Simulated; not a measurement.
# Ca2In2F8O4, r2SCAN: a self-consistent calculation at fixed positions

Program: an electronic-structure code (development build), plane waves with its own PAW datasets. The cell is a known structure type with other elements put in, at an estimated volume. It was generated, and needn't be a real material.

## Input

Lengths are in Å, energies in eV and positions fractional. Keys for the starting density, mixing and convergence are left out.

```yaml
crystal:
  lattice:
    - [5.162724, 0.0, 0.0]
    - [-2.442334, 6.684849, 0.0]
    - [-0.617844, -1.723148, 7.059116]
  atoms:
    - { symbol: Ca, position: [0.3562, 0.3876, 0.2225] }
    - { symbol: Ca, position: [0.6438, 0.6124, 0.7775] }
    - { symbol: In, position: [0.9945, 0.8281, 0.3384] }
    - { symbol: In, position: [0.0055, 0.1719, 0.6616] }
    - { symbol: F, position: [0.2315, 0.6851, 0.2942] }
    - { symbol: F, position: [0.7685, 0.3149, 0.7058] }
    - { symbol: F, position: [0.1998, 0.0205, 0.208] }
    - { symbol: F, position: [0.8002, 0.9795, 0.792] }
    - { symbol: F, position: [0.7342, 0.6746, 0.1146] }
    - { symbol: F, position: [0.2658, 0.3254, 0.8854] }
    - { symbol: F, position: [0.2343, 0.3701, 0.5394] }
    - { symbol: F, position: [0.7657, 0.6299, 0.4606] }
    - { symbol: O, position: [0.7835, 0.2524, 0.1499] }
    - { symbol: O, position: [0.2165, 0.7476, 0.8501] }
    - { symbol: O, position: [0.2202, 0.9948, 0.5884] }
    - { symbol: O, position: [0.7798, 0.0052, 0.4116] }
kpoints:
  mp_grid: { grid: [4, 3, 3], shift: [0.0, 0.0, 0.5] }
magnetization:
  spin_polarized: false
scf:
  occupations: { method: fermi_dirac }
  lower_state_search: "off"
hamiltonian:
  pseudopotentials: { kind: paw }
  xc: r2scan
basis:
  ecutwfc: 500
```

## Result

- Free energy: -23611.3347 eV per cell, -1475.7084 eV per atom (its zero depends on the PAW datasets)
- Energy extrapolated to zero smearing: -23610.9591 eV per cell
- Valence electrons: 126
- k-points at the start of the run: 19
- Spin: not polarised

Electrons near each atom are the smooth valence density's integral over a sphere (radii in Å: Ca 1.40, In 1.40, F 0.96, O 0.95). The spheres may overlap, only waves up to 11 Å⁻¹ are summed, and the values aren't ionic charges.

| Atom | Electrons |
|---|---|
| Ca 1 | 8.28 |
| Ca 2 | 8.28 |
| In 3 | 12.87 |
| In 4 | 12.87 |
| F 5 | 6.79 |
| F 6 | 6.79 |
| F 7 | 6.76 |
| F 8 | 6.76 |
| F 9 | 6.80 |
| F 10 | 6.80 |
| F 11 | 6.80 |
| F 12 | 6.80 |
| O 13 | 5.15 |
| O 14 | 5.15 |
| O 15 | 5.50 |
| O 16 | 5.50 |

Long-wave Fourier components of the smooth valence density, as its integral over the cell times exp(-iG·r), in electrons:

| h k l | d, Å | Re | Im |
|---|---|---|---|
| 0 0 1 | 7.059 | -15.2 | 0.00 |
| 0 1 0 | 6.494 | 1.72 | 0.00 |
| 0 1 -1 | 5.469 | -24.3 | 0.00 |
| 1 0 0 | 4.784 | 20.3 | 0.00 |
| 1 -1 0 | 4.782 | 29.4 | 0.00 |
| 1 0 -1 | 4.301 | -4.23 | 0.00 |
| 0 1 1 | 4.298 | 9.24 | 0.00 |
| 1 -1 1 | 3.979 | -20.7 | 0.00 |
| 1 -1 -1 | 3.939 | 12.2 | 0.00 |
| 1 0 1 | 3.689 | -20.9 | 0.00 |
| 0 0 2 | 3.530 | -26.2 | 0.00 |
| 0 1 -2 | 3.465 | 20.4 | 0.00 |
| 1 1 0 | 3.313 | 10.8 | 0.00 |
| 1 1 -1 | 3.313 | -16.8 | 0.00 |

This state isn't known to be the ground state.
